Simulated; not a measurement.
# LiBa2OsN6, a composed functional: a self-consistent calculation at fixed positions

Program: an electronic-structure code (development build), plane waves with its own PAW datasets. The cell is a known structure type with other elements put in, then strained and with its atoms displaced. It was generated, and needn't be a real material.

## Input

Lengths are in Å, energies in eV and positions fractional. Keys for the starting density, mixing and convergence are left out.

```yaml
crystal:
  lattice:
    - [0.01046, 4.118956, 4.206903]
    - [4.030663, -0.020175, 4.237538]
    - [3.98401, 4.102939, 0.026478]
  atoms:
    - { symbol: Li, position: [0.501351, 0.506005, 0.467771] }
    - { symbol: Ba, position: [0.261342, 0.249098, 0.246411] }
    - { symbol: Ba, position: [0.752341, 0.756405, 0.75602] }
    - { symbol: Os, position: [0.99276, 0.986248, 0.989522] }
    - { symbol: "N", position: [0.782375, 0.233703, 0.22637] }
    - { symbol: "N", position: [0.20101, 0.781581, 0.220988] }
    - { symbol: "N", position: [0.252009, 0.758226, 0.749647] }
    - { symbol: "N", position: [0.7545, 0.262225, 0.756161] }
    - { symbol: "N", position: [0.243031, 0.224144, 0.748222] }
    - { symbol: "N", position: [0.7744, 0.781647, 0.227173] }
kpoints:
  mp_grid: { grid: [4, 4, 4], shift: [0.0, 0.0, 0.5] }
magnetization:
  spin_polarized: false
scf:
  occupations: { method: cold, width: 0.1442 }
  lower_state_search: "off"
hamiltonian:
  pseudopotentials: { kind: paw }
  xc: { exchange: { rpw86: 0.54, slater: 0.46 }, correlation: pbesol }
basis:
  ecutwfc: 420
```

## Result

- Free energy: -25521.1303 eV per cell, -2552.1130 eV per atom (its zero depends on the PAW datasets)
- Energy extrapolated to zero smearing: -25521.1282 eV per cell
- Valence electrons: 69
- k-points at the start of the run: 32
- Spin: not polarised

Electrons near each atom are the smooth valence density's integral over a sphere (radii in Å: Li 1.40, Ba 1.40, Os 1.40, N 1.02). The spheres may overlap, only waves up to 11 Å⁻¹ are summed, and the values aren't ionic charges.

| Atom | Electrons |
|---|---|
| Li 1 | 3.17 |
| Ba 2 | 7.41 |
| Ba 3 | 7.41 |
| Os 4 | 16.38 |
| N 5 | 4.66 |
| N 6 | 4.82 |
| N 7 | 4.73 |
| N 8 | 4.65 |
| N 9 | 4.57 |
| N 10 | 4.88 |

Long-wave Fourier components of the smooth valence density, as its integral over the cell times exp(-iG·r), in electrons:

| h k l | d, Å | Re | Im |
|---|---|---|---|
| 0 1 0 | 4.782 | 12.8 | 1.05 |
| 1 1 1 | 4.750 | 13.5 | 2.25 |
| 1 0 0 | 4.734 | 12.5 | 0.67 |
| 0 0 1 | 4.709 | 12.3 | 0.52 |
| 1 1 0 | 4.209 | 11.1 | 1.98 |
| 1 0 1 | 4.121 | 11.3 | 0.50 |
| 0 1 1 | 4.002 | 10.9 | 1.44 |
| 0 1 -1 | 2.946 | 11.0 | 1.33 |
| 2 1 1 | 2.943 | 11.0 | -0.10 |
| 1 2 1 | 2.920 | 10.4 | 1.68 |
| 1 -1 0 | 2.884 | 10.7 | -1.61 |
| 1 0 -1 | 2.880 | 10.4 | 1.70 |
| 1 1 2 | 2.858 | 9.93 | 1.57 |
| 1 2 0 | 2.534 | 2.88 | 2.08 |

This state isn't known to be the ground state.
